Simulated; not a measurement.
# Cs2Ni2Cl6, PBE: a self-consistent calculation at fixed positions

Program: an electronic-structure code (development build), plane waves with its own PAW datasets. The cell matches entry 2007344 of the Crystallography Open Database, at 0.994 times its volume per atom.

## Input

Lengths are in Å, energies in eV and positions fractional. Keys for the starting density, mixing and convergence are left out.

```yaml
crystal:
  lattice:
    - [7.156454, 0.0, 0.0]
    - [-3.578227, 6.197673, 0.0]
    - [0.0, 0.0, 5.931943]
  atoms:
    - { symbol: Cs, position: [0.3333, 0.6667, 0.75] }
    - { symbol: Cs, position: [0.6666, 0.3333, 0.25] }
    - { symbol: Ni, position: [0.0, 0.0, 0.0] }
    - { symbol: Ni, position: [0.0, 0.0, 0.5] }
    - { symbol: Cl, position: [0.15346, 0.30692, 0.25] }
    - { symbol: Cl, position: [0.84654, 0.15346, 0.75] }
    - { symbol: Cl, position: [0.69308, 0.84654, 0.25] }
    - { symbol: Cl, position: [0.84654, 0.69308, 0.75] }
    - { symbol: Cl, position: [0.15346, 0.84654, 0.25] }
    - { symbol: Cl, position: [0.30692, 0.15346, 0.75] }
kpoints:
  mp_grid: { grid: [3, 3, 3], shift: [0.0, 0.0, 0.0] }
magnetization:
  spin_polarized: false
scf:
  occupations: { method: fermi_dirac }
  lower_state_search: "off"
hamiltonian:
  pseudopotentials: { kind: paw }
  xc: pbe
basis:
  ecutwfc: 420
```

## Result

- Free energy: -29508.9760 eV per cell, -2950.8976 eV per atom (its zero depends on the PAW datasets)
- Energy extrapolated to zero smearing: -29508.7666 eV per cell
- Valence electrons: 96
- k-points at the start of the run: 8
- Spin: not polarised

Electrons near each atom are the smooth valence density's integral over a sphere (radii in Å: Cs 1.40, Ni 1.38, Cl 1.28). The spheres may overlap, only waves up to 11 Å⁻¹ are summed, and the values aren't ionic charges.

| Atom | Electrons |
|---|---|
| Cs 1 | 6.71 |
| Cs 2 | 6.71 |
| Ni 3 | 17.41 |
| Ni 4 | 17.41 |
| Cl 5 | 6.23 |
| Cl 6 | 6.23 |
| Cl 7 | 6.23 |
| Cl 8 | 6.23 |
| Cl 9 | 6.23 |
| Cl 10 | 6.23 |

Long-wave Fourier components of the smooth valence density, as its integral over the cell times exp(-iG·r), in electrons:

| h k l | d, Å | Re | Im |
|---|---|---|---|
| 0 1 0 | 6.198 | 36.0 | 0.00 |
| 1 0 0 | 6.198 | 36.0 | 0.00 |
| 1 -1 0 | 6.198 | 36.0 | 0.00 |
| 0 1 1 | 4.285 | -1.64 | 0.00 |
| 0 1 -1 | 4.285 | 1.64 | 0.00 |
| 1 0 1 | 4.285 | 1.64 | 0.00 |
| 1 0 -1 | 4.285 | -1.64 | 0.00 |
| 1 -1 1 | 4.285 | -1.64 | 0.00 |
| 1 -1 -1 | 4.285 | 1.64 | 0.00 |
| 1 1 0 | 3.578 | 28.8 | 0.00 |
| 1 -2 0 | 3.578 | 28.8 | 0.00 |
| 2 -1 0 | 3.578 | 28.8 | 0.01 |
| 0 2 0 | 3.099 | 13.5 | 0.00 |
| 2 0 0 | 3.099 | 13.5 | 0.00 |

This state isn't known to be the ground state.
